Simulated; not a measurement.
# Ti2B2Sr2, a composed functional: a self-consistent calculation at fixed positions

Program: an electronic-structure code (development build), plane waves with its own PAW datasets. The cell is a known structure type with other elements put in, at an estimated volume. It was generated, and needn't be a real material.

## Input

Lengths are in Å, energies in eV and positions fractional. Keys for the starting density, mixing and convergence are left out.

```yaml
crystal:
  lattice:
    - [3.91010715, 0.0, 0.0]
    - [0.0, 3.91010715, 0.0]
    - [0.0, 0.0, 7.45489176]
  atoms:
    - { symbol: Ti, position: [0.75, 0.25, 0.0], spin: 1.0 }
    - { symbol: Ti, position: [0.25, 0.75, 0.0], spin: -1.0 }
    - { symbol: B, position: [0.25, 0.25, 0.225], spin: 0.0 }
    - { symbol: B, position: [0.75, 0.75, 0.775], spin: 0.0 }
    - { symbol: Sr, position: [0.25, 0.25, 0.652], spin: 0.0 }
    - { symbol: Sr, position: [0.75, 0.75, 0.348], spin: 0.0 }
kpoints:
  mp_grid: { grid: [5, 5, 3], shift: [0, 0, 0] }
magnetization:
  spin_polarized: true
scf:
  occupations: { method: fermi_dirac }
hamiltonian:
  pseudopotentials: { kind: paw }
  xc:
    exchange: pbe
    correlation: pbe
    exx: [{ coeff: 0.178, omega: 0.8 }, { coeff: 0.106 }]
basis:
  ecutwfc: 420
```

## Result

- Free energy: -12400.4734 eV per cell, -2066.7456 eV per atom (its zero depends on the PAW datasets)
- Energy extrapolated to zero smearing: -12400.4414 eV per cell
- Valence electrons: 50
- k-points at the start of the run: 12
- Spin: collinear
- Total spin moment of the cell: about 2.5 μB

Electrons near each atom are the smooth valence density's integral over a sphere (radii in Å: Ti 1.40, B 1.15, Sr 1.40). The spheres may overlap, only waves up to 11 Å⁻¹ are summed, and the values aren't ionic charges. The spin moments are the program's own, from other spheres that don't overlap.

| Atom | Electrons | Spin moment, μB |
|---|---|---|
| Ti 1 | 10.88 | 0.87 |
| Ti 2 | 10.88 | 0.87 |
| B 3 | 2.53 | -0.10 |
| B 4 | 2.53 | -0.10 |
| Sr 5 | 8.18 | 0.04 |
| Sr 6 | 8.18 | 0.04 |

Long-wave Fourier components of the smooth valence density, as its integral over the cell times exp(-iG·r), in electrons:

| h k l | d, Å | Re | Im |
|---|---|---|---|
| 0 0 1 | 7.455 | 12.8 | 0.00 |
| 0 0 2 | 3.727 | 9.08 | 0.00 |
| 0 1 1 | 3.463 | 5.33 | 0.00 |
| 0 1 -1 | 3.463 | -5.33 | 0.00 |
| 1 0 1 | 3.463 | 5.33 | 0.00 |
| 1 0 -1 | 3.463 | -5.33 | 0.00 |
| 1 1 0 | 2.765 | 2.67 | 0.00 |
| 1 -1 0 | 2.765 | -2.67 | 0.00 |
| 0 1 2 | 2.698 | -8.32 | 0.00 |
| 0 1 -2 | 2.698 | 8.32 | 0.00 |
| 1 0 2 | 2.698 | -8.32 | 0.00 |
| 1 0 -2 | 2.698 | 8.32 | 0.00 |
| 1 1 1 | 2.592 | 17.0 | 0.00 |
| 1 1 -1 | 2.592 | 17.0 | 0.00 |

This state isn't known to be the ground state.
